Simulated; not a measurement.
# Yb4Sn2, PBE +U: a self-consistent calculation at fixed positions

Program: an electronic-structure code (development build), plane waves with its own PAW datasets. The cell matches entry 1527908 of the Crystallography Open Database, at 1.028 times its volume per atom.

## Input

Lengths are in Å, energies in eV and positions fractional. Keys for the starting density, mixing and convergence are left out.

```yaml
crystal:
  lattice:
    - [5.42069053, 0.0, 0.0]
    - [-2.71034527, 4.69445324, 0.0]
    - [0.0, 0.0, 7.1283443]
  atoms:
    - { symbol: Yb, position: [0.0, 0.0, 0.0] }
    - { symbol: Yb, position: [0.0, 0.0, 0.5] }
    - { symbol: Yb, position: [0.3333, 0.6667, 0.75] }
    - { symbol: Yb, position: [0.6666, 0.3333, 0.25] }
    - { symbol: Sn, position: [0.3333, 0.6667, 0.25] }
    - { symbol: Sn, position: [0.6666, 0.3333, 0.75] }
kpoints:
  mp_grid: { grid: [4, 4, 3], shift: [0.0, 0.0, 0.5] }
magnetization:
  spin_polarized: true
scf:
  occupations: { method: gaussian, width: 0.0229 }
hamiltonian:
  pseudopotentials: { kind: paw }
  xc: pbe
  hubbard:
    projectors: all-electron-ortho-atomic
    sites: [{ species: Yb, l: f, u_eff: 3.73 }]
basis:
  ecutwfc: 420
```

## Result

- Free energy: -67230.9557 eV per cell, -11205.1593 eV per atom (its zero depends on the PAW datasets)
- Energy extrapolated to zero smearing: -67230.9549 eV per cell
- Valence electrons: 124
- k-points at the start of the run: 14
- Spin: collinear, with every site's spin moment under 0.01 μB

Electrons near each atom are the smooth valence density's integral over a sphere (radii in Å: Yb 1.40, Sn 1.40). The spheres may overlap, only waves up to 11 Å⁻¹ are summed, and the values aren't ionic charges.

| Atom | Electrons |
|---|---|
| Yb 1 | 22.05 |
| Yb 2 | 22.05 |
| Yb 3 | 22.11 |
| Yb 4 | 22.11 |
| Sn 5 | 12.31 |
| Sn 6 | 12.31 |

Long-wave Fourier components of the smooth valence density, as its integral over the cell times exp(-iG·r), in electrons:

| h k l | d, Å | Re | Im |
|---|---|---|---|
| 1 -1 0 | 4.694 | 8.99 | -0.01 |
| 1 0 0 | 4.694 | 8.99 | -0.01 |
| 0 1 0 | 4.694 | 9.01 | 0.00 |
| 1 0 1 | 3.921 | 15.2 | 0.00 |
| 1 0 -1 | 3.921 | -15.2 | 0.00 |
| 1 -1 1 | 3.921 | -15.2 | 0.00 |
| 1 -1 -1 | 3.921 | 15.2 | 0.00 |
| 0 1 1 | 3.921 | -15.2 | 0.00 |
| 0 1 -1 | 3.921 | 15.2 | 0.00 |
| 0 0 2 | 3.564 | -18.8 | 0.00 |
| 1 0 2 | 2.839 | 55.6 | 0.01 |
| 1 0 -2 | 2.839 | 55.6 | 0.01 |
| 1 -1 2 | 2.839 | 55.6 | 0.01 |
| 1 -1 -2 | 2.839 | 55.6 | 0.01 |

This state isn't known to be the ground state.
